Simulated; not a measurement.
# Ru4Th2, PBE: a self-consistent calculation at fixed positions

Program: an electronic-structure code (development build), plane waves with its own PAW datasets. The cell is a known structure type with other elements put in, at an estimated volume. It was generated, and needn't be a real material.

## Input

Lengths are in Å, energies in eV and positions fractional. Keys for the starting density, mixing and convergence are left out.

```yaml
crystal:
  lattice:
    - [0.0, 3.831728, 3.831728]
    - [3.831728, 0.0, 3.831728]
    - [3.831728, 3.831728, 0.0]
  atoms:
    - { symbol: Ru, position: [0.625, 0.625, 0.625] }
    - { symbol: Ru, position: [0.125, 0.625, 0.625] }
    - { symbol: Ru, position: [0.625, 0.625, 0.125] }
    - { symbol: Ru, position: [0.625, 0.125, 0.625] }
    - { symbol: Th, position: [0.0, 0.0, 0.0] }
    - { symbol: Th, position: [0.25, 0.25, 0.25] }
kpoints:
  mp_grid: { grid: [4, 4, 4], shift: [0.0, 0.0, 0.0] }
magnetization:
  spin_polarized: false
scf:
  occupations: { method: methfessel_paxton, width: 0.0548 }
  lower_state_search: "off"
hamiltonian:
  pseudopotentials: { kind: paw }
  xc: pbe
basis:
  ecutwfc: 420
```

## Result

- Free energy: -49983.8181 eV per cell, -8330.6363 eV per atom (its zero depends on the PAW datasets)
- Energy extrapolated to zero smearing: -49983.8173 eV per cell
- Valence electrons: 88
- k-points at the start of the run: 8
- Spin: not polarised

Electrons near each atom are the smooth valence density's integral over a sphere (radii in Å: Ru 1.40, Th 1.40). The spheres may overlap, only waves up to 11 Å⁻¹ are summed, and the values aren't ionic charges.

| Atom | Electrons |
|---|---|
| Ru 1 | 15.25 |
| Ru 2 | 15.25 |
| Ru 3 | 15.25 |
| Ru 4 | 15.25 |
| Th 5 | 8.71 |
| Th 6 | 8.71 |

Long-wave Fourier components of the smooth valence density, as its integral over the cell times exp(-iG·r), in electrons:

| h k l | d, Å | Re | Im |
|---|---|---|---|
| 0 1 0 | 4.425 | -10.9 | 10.9 |
| 1 0 0 | 4.425 | -10.9 | 10.9 |
| 1 1 1 | 4.425 | -10.9 | -10.9 |
| 0 0 1 | 4.425 | -10.9 | 10.9 |
| 1 1 2 | 2.709 | 5.93 | 0.00 |
| 1 2 1 | 2.709 | 5.93 | 0.00 |
| 1 -1 0 | 2.709 | 5.93 | 0.00 |
| 2 1 1 | 2.709 | 5.93 | 0.00 |
| 0 1 -1 | 2.709 | 5.93 | 0.00 |
| 1 0 -1 | 2.709 | 5.93 | 0.00 |
| 0 1 2 | 2.311 | 12.1 | 12.1 |
| 0 2 1 | 2.311 | 12.1 | 12.1 |
| 1 0 2 | 2.311 | 12.1 | 12.1 |
| 1 1 -1 | 2.311 | 12.1 | -12.1 |

This state isn't known to be the ground state.
